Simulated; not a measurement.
# BaCNO, revPBE: a self-consistent calculation at fixed positions

Program: an electronic-structure code (development build), plane waves with its own PAW datasets. The system is an isolated atom, molecule or cluster in a periodic box.

## Input

Lengths are in Å, energies in eV and positions fractional. Keys for the starting density, mixing and convergence are left out.

```yaml
crystal:
  lattice:
    - [8.666733, 0.0, 0.0]
    - [0.0, 14.692453, 0.0]
    - [0.0, 0.0, 10.275839]
  atoms:
    - { symbol: Ba, position: [0.500281141, 0.539830371, 0.484802386] }
    - { symbol: C, position: [0.507422188, 0.364686293, 0.556435048] }
    - { symbol: "N", position: [0.510326369, 0.288846997, 0.587004924] }
    - { symbol: O, position: [0.489673631, 0.711153003, 0.412995076] }
kpoints:
  mp_grid: { grid: [1, 1, 1], shift: [0.0, 0.0, 0.0] }
magnetization:
  spin_polarized: false
scf:
  occupations: { method: fermi_dirac, width: 0.0846 }
  lower_state_search: "off"
hamiltonian:
  pseudopotentials: { kind: paw }
  xc: revpbe
total_charge: 1
basis:
  ecutwfc: 420
```

## Result

- Free energy: -7152.0736 eV per cell, -1788.0184 eV per atom (its zero depends on the PAW datasets)
- Energy extrapolated to zero smearing: -7151.9210 eV per cell
- Valence electrons: 24
- k-points at the start of the run: 1
- Spin: not polarised

Electrons near each atom are the smooth valence density's integral over a sphere (radii in Å: Ba 1.40, C 1.06, N 1.02, O 0.95). The spheres may overlap, only waves up to 11 Å⁻¹ are summed, and the values aren't ionic charges.

| Atom | Electrons |
|---|---|
| Ba 1 | 7.28 |
| C 2 | 4.54 |
| N 3 | 5.14 |
| O 4 | 5.17 |

Long-wave Fourier components of the smooth valence density, as its integral over the cell times exp(-iG·r), in electrons:

| h k l | d, Å | Re | Im |
|---|---|---|---|
| 0 1 0 | 14.693 | -13.3 | 0.13 |
| 0 0 1 | 10.276 | -20.9 | 0.01 |
| 1 0 0 | 8.667 | -22.3 | 0.12 |
| 0 1 1 | 8.421 | 18.6 | -0.17 |
| 0 1 -1 | 8.421 | 5.34 | -0.11 |
| 1 1 0 | 7.465 | 13.0 | -0.25 |
| 1 -1 0 | 7.465 | 11.4 | 0.03 |
| 0 2 0 | 7.346 | -3.39 | -0.33 |
| 1 0 1 | 6.625 | 19.0 | -0.10 |
| 1 0 -1 | 6.625 | 19.8 | -0.12 |
| 1 1 1 | 6.039 | -17.8 | 0.28 |
| 1 1 -1 | 6.039 | -5.53 | 0.20 |
| 1 -1 1 | 6.039 | -3.96 | -0.02 |
| 1 -1 -1 | 6.039 | -16.7 | -0.07 |

This state isn't known to be the ground state.
